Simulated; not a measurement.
# Mo4Te8Si, r2SCAN: a self-consistent calculation at fixed positions

Program: an electronic-structure code (development build), plane waves with its own PAW datasets. The cell is a slab in vacuum. It was generated, and needn't be a real material.

## Input

Lengths are in Å, energies in eV and positions fractional. Keys for the starting density, mixing and convergence are left out.

```yaml
crystal:
  lattice:
    - [7.548248, 0.0, 0.0]
    - [3.627957, 6.503646, 0.0]
    - [0.0, 0.0, 14.249507]
  atoms:
    - { symbol: Mo, position: [0.559138, 0.595833, 0.21083] }
    - { symbol: Mo, position: [0.541328, 0.99405, 0.218937] }
    - { symbol: Mo, position: [0.660637, 0.747675, 0.397782] }
    - { symbol: Mo, position: [0.956829, 0.589644, 0.215131] }
    - { symbol: Te, position: [0.863641, 0.886585, 0.317889] }
    - { symbol: Te, position: [0.873714, 0.356471, 0.315305] }
    - { symbol: Te, position: [0.701455, 0.711413, 0.081062] }
    - { symbol: Te, position: [0.316877, 0.910017, 0.326163] }
    - { symbol: Te, position: [0.222039, 0.225591, 0.104102] }
    - { symbol: Te, position: [0.202879, 0.682323, 0.10041] }
    - { symbol: Te, position: [0.335218, 0.400839, 0.290414] }
    - { symbol: Te, position: [0.659068, 0.229304, 0.100803] }
    - { symbol: Si, position: [0.039837, 0.030846, 0.049424] }
kpoints:
  mp_grid: { grid: [3, 3, 1], shift: [0.5, 0.5, 0.0] }
magnetization:
  spin_polarized: false
scf:
  occupations: { method: cold, width: 0.048 }
  lower_state_search: "off"
hamiltonian:
  pseudopotentials: { kind: paw }
  xc: r2scan
basis:
  ecutwfc: 500
```

## Result

- Free energy: -76464.8506 eV per cell, -5881.9116 eV per atom (its zero depends on the PAW datasets)
- Energy extrapolated to zero smearing: -76464.8515 eV per cell
- Valence electrons: 188
- k-points at the start of the run: 5
- Spin: not polarised

Electrons near each atom are the smooth valence density's integral over a sphere (radii in Å: Mo 1.40, Te 1.40, Si 1.40). The spheres may overlap, only waves up to 11 Å⁻¹ are summed, and the values aren't ionic charges.

| Atom | Electrons |
|---|---|
| Mo 1 | 12.75 |
| Mo 2 | 12.83 |
| Mo 3 | 12.70 |
| Mo 4 | 12.98 |
| Te 5 | 14.47 |
| Te 6 | 14.27 |
| Te 7 | 14.37 |
| Te 8 | 14.37 |
| Te 9 | 14.19 |
| Te 10 | 14.26 |
| Te 11 | 14.17 |
| Te 12 | 14.14 |
| Si 13 | 3.27 |

Long-wave Fourier components of the smooth valence density, as its integral over the cell times exp(-iG·r), in electrons:

| h k l | d, Å | Re | Im |
|---|---|---|---|
| 0 0 1 | 14.249 | 29.1 | -142 |
| 0 0 2 | 7.125 | -47.9 | -18.9 |
| 1 0 0 | 6.592 | -14.0 | 14.0 |
| 0 1 0 | 6.504 | -8.21 | 21.3 |
| 1 1 0 | 6.465 | -25.4 | -5.00 |
| 1 0 1 | 5.983 | 6.77 | 4.84 |
| 1 0 -1 | 5.983 | -11.8 | -17.4 |
| 0 1 1 | 5.917 | 7.54 | 0.83 |
| 0 1 -1 | 5.917 | -21.9 | -15.8 |
| 1 1 1 | 5.887 | -0.25 | 30.2 |
| 1 1 -1 | 5.887 | 4.39 | -10.3 |
| 1 0 2 | 4.839 | -2.91 | 6.34 |
| 1 0 -2 | 4.839 | 11.5 | -7.41 |
| 0 1 2 | 4.803 | -1.02 | 9.85 |

This state isn't known to be the ground state.
